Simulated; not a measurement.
# CuH2, revPBE: a self-consistent calculation at fixed positions

Program: an electronic-structure code (development build), plane waves with its own PAW datasets. The system is an isolated atom, molecule or cluster in a periodic box.

## Input

Lengths are in Å, energies in eV and positions fractional. Keys for the starting density, mixing and convergence are left out.

```yaml
crystal:
  lattice:
    - [13.679511, 0.0, 0.0]
    - [0.0, 13.679511, 0.0]
    - [0.0, 0.0, 13.679511]
  atoms:
    - { symbol: Cu, position: [0.5, 0.5, 0.5] }
    - { symbol: H, position: [0.597313728, 0.5, 0.567509503] }
    - { symbol: H, position: [0.402686272, 0.5, 0.567509503] }
kpoints:
  mp_grid: { grid: [1, 1, 1], shift: [0.0, 0.0, 0.0] }
magnetization:
  spin_polarized: false
scf:
  occupations: { method: fermi_dirac, width: 0.0931 }
  lower_state_search: "off"
hamiltonian:
  pseudopotentials: { kind: paw }
  xc: revpbe
basis:
  ecutwfc: 420
```

## Result

- Free energy: -6657.2564 eV per cell, -2219.0855 eV per atom (its zero depends on the PAW datasets)
- Energy extrapolated to zero smearing: -6657.1919 eV per cell
- Valence electrons: 21
- k-points at the start of the run: 1
- Spin: not polarised

Electrons near each atom are the smooth valence density's integral over a sphere (radii in Å: Cu 1.40, H 0.66). The spheres may overlap, only waves up to 11 Å⁻¹ are summed, and the values aren't ionic charges.

| Atom | Electrons |
|---|---|
| Cu 1 | 18.26 |
| H 2 | 0.59 |
| H 3 | 0.59 |

Long-wave Fourier components of the smooth valence density, as its integral over the cell times exp(-iG·r), in electrons:

| h k l | d, Å | Re | Im |
|---|---|---|---|
| 0 0 1 | 13.680 | -20.5 | 0.97 |
| 0 1 0 | 13.680 | -20.7 | 0.00 |
| 1 0 0 | 13.680 | -20.2 | 0.00 |
| 0 1 1 | 9.673 | 20.2 | -0.94 |
| 0 1 -1 | 9.673 | 20.2 | 0.94 |
| 1 0 1 | 9.673 | 19.8 | -0.79 |
| 1 0 -1 | 9.673 | 19.8 | 0.79 |
| 1 1 0 | 9.673 | 19.9 | 0.00 |
| 1 -1 0 | 9.673 | 19.9 | 0.00 |
| 1 1 1 | 7.898 | -19.5 | 0.77 |
| 1 1 -1 | 7.898 | -19.5 | -0.77 |
| 1 -1 1 | 7.898 | -19.5 | 0.77 |
| 1 -1 -1 | 7.898 | -19.5 | -0.77 |
| 0 0 2 | 6.840 | 19.1 | -1.65 |

This state isn't known to be the ground state.
